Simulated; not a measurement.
# C2H6, a composed functional: a self-consistent calculation at fixed positions

Program: an electronic-structure code (development build), plane waves with its own PAW datasets. The system is an isolated atom, molecule or cluster in a periodic box.

## Input

Lengths are in Å, energies in eV and positions fractional. Keys for the starting density, mixing and convergence are left out.

```yaml
crystal:
  lattice:
    - [14.299096, 0.0, 0.0]
    - [0.0, 14.101414, 0.0]
    - [0.0, 0.0, 14.453234]
  atoms:
    - { symbol: C, position: [0.515768594, 0.490500379, 0.46915383] }
    - { symbol: C, position: [0.468846715, 0.532312304, 0.550803755] }
    - { symbol: H, position: [0.588073292, 0.481893401, 0.483014968] }
    - { symbol: H, position: [0.488996344, 0.417701352, 0.452526568] }
    - { symbol: H, position: [0.508759882, 0.52999964, 0.407533684] }
    - { symbol: H, position: [0.411926708, 0.582298648, 0.521005607] }
    - { symbol: H, position: [0.432771434, 0.484854743, 0.592466316] }
    - { symbol: H, position: [0.51885156, 0.571169255, 0.58907098] }
kpoints:
  mp_grid: { grid: [1, 1, 1], shift: [0.0, 0.0, 0.0] }
magnetization:
  spin_polarized: false
scf:
  occupations: { method: fermi_dirac }
  lower_state_search: "off"
hamiltonian:
  pseudopotentials: { kind: paw }
  xc:
    exchange: { pbe: { weight: 1.0, kappa: 1.292, mu: 0.219 } }
    correlation: lda
basis:
  ecutwfc: 420
```

## Result

- Free energy: -615.6743 eV per cell, -76.9593 eV per atom (its zero depends on the PAW datasets)
- Energy extrapolated to zero smearing: -615.6743 eV per cell
- Valence electrons: 14
- k-points at the start of the run: 1
- Spin: not polarised

Electrons near each atom are the smooth valence density's integral over a sphere (radii in Å: C 1.06, H 0.66). The spheres may overlap, only waves up to 11 Å⁻¹ are summed, and the values aren't ionic charges.

| Atom | Electrons |
|---|---|
| C 1 | 4.74 |
| C 2 | 4.72 |
| H 3 | 0.94 |
| H 4 | 0.86 |
| H 5 | 0.94 |
| H 6 | 0.82 |
| H 7 | 0.96 |
| H 8 | 0.94 |

Long-wave Fourier components of the smooth valence density, as its integral over the cell times exp(-iG·r), in electrons:

| h k l | d, Å | Re | Im |
|---|---|---|---|
| 0 0 1 | 14.453 | -12.9 | 0.73 |
| 1 0 0 | 14.299 | -13.2 | -0.68 |
| 0 1 0 | 14.101 | -13.2 | 0.96 |
| 1 0 1 | 10.165 | 12.8 | -0.05 |
| 1 0 -1 | 10.165 | 11.6 | 1.23 |
| 0 1 1 | 10.093 | 11.6 | -1.51 |
| 0 1 -1 | 10.093 | 12.8 | -0.18 |
| 1 1 0 | 10.040 | 12.9 | -0.29 |
| 1 -1 0 | 10.040 | 12.1 | 1.46 |
| 1 1 1 | 8.246 | -11.9 | 0.89 |
| 1 1 -1 | 8.246 | -11.8 | -0.37 |
| 1 -1 1 | 8.246 | -12.3 | -0.73 |
| 1 -1 -1 | 8.246 | -10.0 | -1.81 |
| 0 0 2 | 7.227 | 10.0 | -1.15 |

This state isn't known to be the ground state.
